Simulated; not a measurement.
# Ba4Sb2, PBE: a self-consistent calculation at fixed positions

Program: an electronic-structure code (development build), plane waves with its own PAW datasets. The cell is a known structure type with other elements put in, at an estimated volume. It was generated, and needn't be a real material.

## Input

Lengths are in Å, energies in eV and positions fractional. Keys for the starting density, mixing and convergence are left out.

```yaml
crystal:
  lattice:
    - [0.0, 5.271709, 0.0]
    - [5.271709, 0.0, 0.0]
    - [2.635854, 2.635854, -8.919773]
  atoms:
    - { symbol: Ba, position: [0.5, 0.0, 0.0] }
    - { symbol: Ba, position: [0.0, 0.5, 0.0] }
    - { symbol: Ba, position: [0.325, 0.325, 0.35] }
    - { symbol: Ba, position: [0.675, 0.675, 0.65] }
    - { symbol: Sb, position: [0.136, 0.136, 0.728] }
    - { symbol: Sb, position: [0.864, 0.864, 0.272] }
kpoints:
  mp_grid: { grid: [4, 4, 2], shift: [0.0, 0.0, 0.5] }
magnetization:
  spin_polarized: false
scf:
  occupations: { method: cold, width: 0.013 }
  lower_state_search: "off"
hamiltonian:
  pseudopotentials: { kind: paw }
  xc: pbe
basis:
  ecutwfc: 420
```

## Result

- Free energy: -36772.1963 eV per cell, -6128.6994 eV per atom (its zero depends on the PAW datasets)
- Energy extrapolated to zero smearing: -36772.1959 eV per cell
- Valence electrons: 70
- k-points at the start of the run: 10
- Spin: not polarised

Electrons near each atom are the smooth valence density's integral over a sphere (radii in Å: Ba 1.40, Sb 1.40). The spheres may overlap, only waves up to 11 Å⁻¹ are summed, and the values aren't ionic charges.

| Atom | Electrons |
|---|---|
| Ba 1 | 7.42 |
| Ba 2 | 7.42 |
| Ba 3 | 7.35 |
| Ba 4 | 7.35 |
| Sb 5 | 13.17 |
| Sb 6 | 13.17 |

Long-wave Fourier components of the smooth valence density, as its integral over the cell times exp(-iG·r), in electrons:

| h k l | d, Å | Re | Im |
|---|---|---|---|
| 0 0 1 | 8.920 | 3.31 | 0.00 |
| 0 1 0 | 5.056 | 10.3 | 0.00 |
| 0 1 1 | 5.056 | 10.3 | 0.00 |
| 1 0 0 | 5.056 | 10.3 | 0.00 |
| 1 0 1 | 5.056 | 10.3 | 0.00 |
| 0 0 2 | 4.460 | -14.3 | 0.00 |
| 0 1 2 | 3.945 | -8.36 | 0.00 |
| 0 1 -1 | 3.945 | -8.34 | 0.00 |
| 1 0 2 | 3.945 | -8.36 | 0.00 |
| 1 0 -1 | 3.945 | -8.34 | 0.00 |
| 1 1 1 | 3.728 | 21.1 | 0.00 |
| 1 -1 0 | 3.728 | 21.1 | 0.00 |
| 1 1 2 | 3.439 | -16.2 | 0.00 |
| 1 1 0 | 3.439 | -16.2 | 0.00 |

This state isn't known to be the ground state.
